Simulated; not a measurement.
# GaPt, r2SCANh: a self-consistent calculation at fixed positions

Program: an electronic-structure code (development build), plane waves with its own PAW datasets. The cell is a known structure type with other elements put in, then strained and with its atoms displaced. It was generated, and needn't be a real material.

## Input

Lengths are in Å, energies in eV and positions fractional. Keys for the starting density, mixing and convergence are left out.

```yaml
crystal:
  lattice:
    - [3.073657, 0.000497, 0.03157]
    - [0.000497, 3.026799, 0.010307]
    - [0.03157, 0.010307, 3.070618]
  atoms:
    - { symbol: Ga, position: [0.022962, 0.970853, 0.97394] }
    - { symbol: Pt, position: [0.538322, 0.475808, 0.490975] }
kpoints:
  mp_grid: { grid: [4, 4, 4], shift: [0, 0, 0] }
magnetization:
  spin_polarized: false
scf:
  occupations: { method: fermi_dirac, width: 0.0149 }
hamiltonian:
  pseudopotentials: { kind: paw }
  xc: r2scanh
basis:
  ecutwfc: 500
```

## Result

The hybrid ran on the mesh above. Its free energy and density were then corrected to a 6×6×6 mesh, by adding the change that an r2SCAN run showed between the two meshes.

- Free energy: -16326.2143 eV per cell, -8163.1072 eV per atom (its zero depends on the PAW datasets)
- Valence electrons: 31
- k-points at the start of the run: 36
- Spin: not polarised

Electrons near each atom are the smooth valence density's integral over a sphere (radii in Å: Ga 1.40, Pt 1.40). The spheres may overlap, only waves up to 11 Å⁻¹ are summed, and the values aren't ionic charges.

| Atom | Electrons |
|---|---|
| Ga 1 | 12.28 |
| Pt 2 | 17.26 |

Long-wave Fourier components of the smooth valence density, as its integral over the cell times exp(-iG·r), in electrons:

| h k l | d, Å | Re | Im |
|---|---|---|---|
| 1 0 0 | 3.073 | -1.76 | 1.36 |
| 0 0 1 | 3.070 | -2.09 | 0.88 |
| 0 1 0 | 3.027 | -1.93 | 0.00 |
| 1 0 1 | 2.195 | 14.7 | -1.22 |
| 0 1 1 | 2.163 | 14.0 | 4.00 |
| 1 1 0 | 2.157 | 14.5 | -0.36 |
| 1 -1 0 | 2.156 | 13.6 | -5.12 |
| 1 0 -1 | 2.150 | 13.8 | -4.32 |
| 0 1 -1 | 2.148 | 14.5 | 0.82 |
| 1 1 1 | 1.781 | 1.13 | 1.44 |
| 1 -1 1 | 1.772 | 1.48 | 0.63 |
| 1 -1 -1 | 1.757 | 1.07 | -0.81 |
| 1 1 -1 | 1.749 | 1.34 | -0.07 |
| 2 0 0 | 1.537 | 8.50 | -3.24 |

This state isn't known to be the ground state.
